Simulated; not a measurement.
# Cl, a composed functional: a self-consistent calculation at fixed positions

Program: an electronic-structure code (development build), plane waves with its own PAW datasets. The system is an isolated atom, molecule or cluster in a periodic box.

## Input

Lengths are in Å, energies in eV and positions fractional. Keys for the starting density, mixing and convergence are left out.

```yaml
crystal:
  lattice:
    - [10.051827, 0.0, 0.0]
    - [0.0, 8.955157, 0.0]
    - [0.0, 0.0, 10.815743]
  atoms:
    - { symbol: Cl, position: [0.678236, 0.199698, 0.689474] }
kpoints:
  mp_grid: { grid: [1, 1, 1], shift: [0.0, 0.0, 0.0] }
magnetization:
  spin_polarized: false
scf:
  occupations: { method: fermi_dirac }
  lower_state_search: "off"
hamiltonian:
  pseudopotentials: { kind: paw }
  xc: { exchange: r2scan, correlation: pbe }
basis:
  ecutwfc: 500
```

## Result

- Free energy: -1081.7963 eV per cell, -1081.7963 eV per atom (its zero depends on the PAW datasets)
- Energy extrapolated to zero smearing: -1081.6611 eV per cell
- Valence electrons: 7
- k-points at the start of the run: 1
- Spin: not polarised

Electrons near each atom are the smooth valence density's integral over a sphere (radii in Å: Cl 1.28). The spheres may overlap, only waves up to 11 Å⁻¹ are summed, and the values aren't ionic charges.

| Atom | Electrons |
|---|---|
| Cl 1 | 5.85 |

Long-wave Fourier components of the smooth valence density, as its integral over the cell times exp(-iG·r), in electrons:

| h k l | d, Å | Re | Im |
|---|---|---|---|
| 0 0 1 | 10.816 | -2.45 | 6.14 |
| 1 0 0 | 10.052 | -2.85 | 5.89 |
| 0 1 0 | 8.955 | 2.00 | -6.12 |
| 1 0 1 | 7.363 | -4.17 | -4.57 |
| 1 0 -1 | 7.363 | 6.18 | 0.44 |
| 0 1 1 | 6.898 | 4.67 | 3.90 |
| 0 1 -1 | 6.898 | -6.07 | 0.39 |
| 1 1 0 | 6.686 | 4.34 | 4.19 |
| 1 -1 0 | 6.686 | -5.98 | -0.81 |
| 1 1 1 | 5.687 | -5.20 | 2.34 |
| 1 1 -1 | 5.687 | 2.15 | -5.28 |
| 1 -1 1 | 5.687 | 2.81 | -4.96 |
| 1 -1 -1 | 5.687 | 1.38 | 5.53 |
| 0 0 2 | 5.408 | -4.04 | -3.85 |

This state isn't known to be the ground state.
